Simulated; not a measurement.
# Ga3Ni6Hf3, PBE: a self-consistent calculation at fixed positions

Program: an electronic-structure code (development build), plane waves with its own PAW datasets. The cell is a slab in vacuum. It was generated, and needn't be a real material.

## Input

Lengths are in Å, energies in eV and positions fractional. Keys for the starting density, mixing and convergence are left out.

```yaml
crystal:
  lattice:
    - [4.328167, 0.0, 0.0]
    - [2.170814, 3.721006, 0.0]
    - [0.0, 0.0, 19.136684]
  atoms:
    - { symbol: Ga, position: [0.025444, 0.022524, 0.027087] }
    - { symbol: Ga, position: [0.391552, 0.334031, 0.204519] }
    - { symbol: Ga, position: [0.694192, 0.706205, 0.378935] }
    - { symbol: Ni, position: [0.397382, 0.364043, 0.070566] }
    - { symbol: Ni, position: [0.749963, 0.670117, 0.250157] }
    - { symbol: Ni, position: [0.999741, 0.024826, 0.435944] }
    - { symbol: Ni, position: [0.088949, 0.029335, 0.160637] }
    - { symbol: Ni, position: [0.411362, 0.342648, 0.342812] }
    - { symbol: Ni, position: [0.731571, 0.672945, 0.528046] }
    - { symbol: Hf, position: [0.739352, 0.681235, 0.118108] }
    - { symbol: Hf, position: [0.008197, 0.0377, 0.297509] }
    - { symbol: Hf, position: [0.385672, 0.337174, 0.484303] }
kpoints:
  mp_grid: { grid: [5, 5, 1], shift: [0.5, 0.5, 0.0] }
magnetization:
  spin_polarized: false
scf:
  occupations: { method: fermi_dirac }
  lower_state_search: "off"
hamiltonian:
  pseudopotentials: { kind: paw }
  xc: pbe
basis:
  ecutwfc: 420
```

## Result

- Free energy: -93553.1647 eV per cell, -7796.0971 eV per atom (its zero depends on the PAW datasets)
- Energy extrapolated to zero smearing: -93553.0150 eV per cell
- Valence electrons: 225
- k-points at the start of the run: 13
- Spin: not polarised

Electrons near each atom are the smooth valence density's integral over a sphere (radii in Å: Ga 1.40, Ni 1.38, Hf 1.40). The spheres may overlap, only waves up to 11 Å⁻¹ are summed, and the values aren't ionic charges.

| Atom | Electrons |
|---|---|
| Ga 1 | 11.94 |
| Ga 2 | 12.33 |
| Ga 3 | 12.28 |
| Ni 4 | 17.72 |
| Ni 5 | 17.98 |
| Ni 6 | 17.72 |
| Ni 7 | 17.91 |
| Ni 8 | 17.93 |
| Ni 9 | 17.41 |
| Hf 10 | 24.19 |
| Hf 11 | 24.22 |
| Hf 12 | 23.98 |

Long-wave Fourier components of the smooth valence density, as its integral over the cell times exp(-iG·r), in electrons:

| h k l | d, Å | Re | Im |
|---|---|---|---|
| 0 0 1 | 19.137 | -25.4 | -127 |
| 0 0 2 | 9.568 | 15.4 | -10.9 |
| 0 0 3 | 6.379 | -25.9 | -29.4 |
| 0 0 4 | 4.784 | 12.1 | -20.5 |
| 0 0 5 | 3.827 | -40.1 | -3.33 |
| 1 1 0 | 3.744 | 0.00 | 7.25 |
| 1 0 0 | 3.739 | 3.48 | 12.3 |
| 0 1 0 | 3.721 | 0.13 | -6.44 |
| 1 1 1 | 3.675 | 3.96 | -15.3 |
| 1 1 -1 | 3.675 | 6.13 | -4.56 |
| 1 0 1 | 3.669 | 15.1 | -14.5 |
| 1 0 -1 | 3.669 | 2.33 | 3.98 |
| 0 1 1 | 3.653 | 1.78 | -3.14 |
| 0 1 -1 | 3.653 | 8.98 | 12.2 |

This state isn't known to be the ground state.
